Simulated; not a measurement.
# Rh2Ti2, r2SCAN: a self-consistent calculation at fixed positions

Program: an electronic-structure code (development build), plane waves with its own PAW datasets. The cell is strained, with displaced atoms. It was generated, and needn't be a real material.

## Input

Lengths are in Å, energies in eV and positions fractional. Keys for the starting density, mixing and convergence are left out.

```yaml
crystal:
  lattice:
    - [4.098044, -0.011948, 0.040099]
    - [-0.011948, 3.88567, 0.115608]
    - [0.032229, 0.092919, 3.41944]
  atoms:
    - { symbol: Rh, position: [0.987019, 0.977333, 0.989281], spin: 1.0 }
    - { symbol: Ti, position: [0.020071, 0.512976, 0.502097], spin: 1.0 }
    - { symbol: Ti, position: [0.48761, 0.019318, 0.532487], spin: 1.0 }
    - { symbol: Rh, position: [0.514881, 0.504282, 0.980232], spin: 1.0 }
kpoints:
  mp_grid: { grid: [5, 5, 5], shift: [0.0, 0.5, 0.0] }
magnetization:
  spin_polarized: true
scf:
  occupations: { method: fermi_dirac }
hamiltonian:
  pseudopotentials: { kind: paw }
  xc: r2scan
basis:
  ecutwfc: 500
```

## Result

- Free energy: -17841.8758 eV per cell, -4460.4689 eV per atom (its zero depends on the PAW datasets)
- Energy extrapolated to zero smearing: -17841.8240 eV per cell
- Valence electrons: 58
- k-points at the start of the run: 63
- Spin: collinear, with every site's spin moment under 0.01 μB

Electrons near each atom are the smooth valence density's integral over a sphere (radii in Å: Rh 1.40, Ti 1.40). The spheres may overlap, only waves up to 11 Å⁻¹ are summed, and the values aren't ionic charges.

| Atom | Electrons |
|---|---|
| Rh 1 | 16.70 |
| Ti 2 | 11.34 |
| Ti 3 | 11.36 |
| Rh 4 | 16.70 |

Long-wave Fourier components of the smooth valence density, as its integral over the cell times exp(-iG·r), in electrons:

| h k l | d, Å | Re | Im |
|---|---|---|---|
| 1 0 0 | 4.097 | -0.03 | 0.47 |
| 0 1 0 | 3.881 | -0.16 | 1.83 |
| 0 0 1 | 3.415 | 7.66 | 4.03 |
| 1 -1 0 | 2.827 | 6.64 | -2.39 |
| 1 1 0 | 2.808 | 6.32 | 2.78 |
| 1 0 1 | 2.649 | -0.09 | 1.17 |
| 0 1 1 | 2.639 | 0.15 | 2.52 |
| 1 0 -1 | 2.598 | 0.01 | 4.67 |
| 0 1 -1 | 2.494 | 0.09 | 1.07 |
| 1 1 1 | 2.229 | 25.8 | -0.27 |
| 1 -1 -1 | 2.208 | 25.4 | -0.48 |
| 1 -1 1 | 2.148 | 25.1 | 0.15 |
| 1 1 -1 | 2.113 | 24.1 | -0.80 |
| 2 0 0 | 2.049 | 23.3 | -0.63 |

This state isn't known to be the ground state.
